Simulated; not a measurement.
# Tl4Ca2O8, PBE: a self-consistent calculation at fixed positions

Program: an electronic-structure code (development build), plane waves with its own PAW datasets. The cell is disordered. It was generated, and needn't be a real material.

## Input

Lengths are in Å, energies in eV and positions fractional. Keys for the starting density, mixing and convergence are left out.

```yaml
crystal:
  lattice:
    - [6.489814, -0.516653, -0.328673]
    - [-1.390168, 5.066408, -0.137489]
    - [1.745044, 0.22246, 5.982605]
  atoms:
    - { symbol: Tl, position: [0.913724, 0.371465, 0.112256] }
    - { symbol: Tl, position: [0.358478, 0.920279, 0.390101] }
    - { symbol: Tl, position: [0.488246, 0.479763, 0.46693] }
    - { symbol: Tl, position: [0.16198, 0.120722, 0.78981] }
    - { symbol: Ca, position: [0.797463, 0.041313, 0.530422] }
    - { symbol: Ca, position: [0.699907, 0.77901, 0.0301] }
    - { symbol: O, position: [0.011447, 0.764713, 0.305819] }
    - { symbol: O, position: [0.167267, 0.801842, 0.025274] }
    - { symbol: O, position: [0.084963, 0.498891, 0.410222] }
    - { symbol: O, position: [0.138031, 0.547895, 0.767587] }
    - { symbol: O, position: [0.460186, 0.941642, 0.845727] }
    - { symbol: O, position: [0.28178, 0.583099, 0.132835] }
    - { symbol: O, position: [0.794074, 0.411541, 0.79948] }
    - { symbol: O, position: [0.954414, 0.689994, 0.611935] }
kpoints:
  mp_grid: { grid: [3, 4, 3], shift: [0.5, 0.0, 0.0] }
magnetization:
  spin_polarized: false
scf:
  occupations: { method: fermi_dirac }
  lower_state_search: "off"
hamiltonian:
  pseudopotentials: { kind: paw }
  xc: pbe
basis:
  ecutwfc: 420
```

## Result

- Free energy: -53924.3066 eV per cell, -3851.7362 eV per atom (its zero depends on the PAW datasets)
- Energy extrapolated to zero smearing: -53924.1922 eV per cell
- Valence electrons: 120
- k-points at the start of the run: 19
- Spin: not polarised

Electrons near each atom are the smooth valence density's integral over a sphere (radii in Å: Tl 1.40, Ca 1.40, O 0.95). The spheres may overlap, only waves up to 11 Å⁻¹ are summed, and the values aren't ionic charges.

| Atom | Electrons |
|---|---|
| Tl 1 | 11.55 |
| Tl 2 | 11.49 |
| Tl 3 | 11.40 |
| Tl 4 | 11.44 |
| Ca 5 | 8.57 |
| Ca 6 | 8.55 |
| O 7 | 5.55 |
| O 8 | 5.43 |
| O 9 | 5.48 |
| O 10 | 5.44 |
| O 11 | 5.43 |
| O 12 | 5.50 |
| O 13 | 5.45 |
| O 14 | 5.44 |

Long-wave Fourier components of the smooth valence density, as its integral over the cell times exp(-iG·r), in electrons:

| h k l | d, Å | Re | Im |
|---|---|---|---|
| 0 0 1 | 6.072 | -4.11 | 0.33 |
| 1 0 0 | 5.985 | 14.1 | -9.17 |
| 0 1 0 | 4.945 | -6.32 | 13.6 |
| 1 0 1 | 4.823 | 7.12 | 5.08 |
| 1 -1 0 | 4.647 | -16.2 | 0.22 |
| 1 -1 1 | 4.007 | -2.25 | 10.8 |
| 1 0 -1 | 3.861 | 7.13 | -1.17 |
| 0 1 1 | 3.860 | 8.67 | 8.14 |
| 0 1 -1 | 3.809 | -10.1 | -5.60 |
| 1 -1 -1 | 3.438 | -8.87 | -3.44 |
| 1 1 0 | 3.309 | -2.75 | -4.60 |
| 1 1 1 | 3.079 | -1.58 | -20.0 |
| 2 -1 0 | 3.050 | -14.3 | 1.25 |
| 0 0 2 | 3.036 | 6.52 | 6.44 |

This state isn't known to be the ground state.
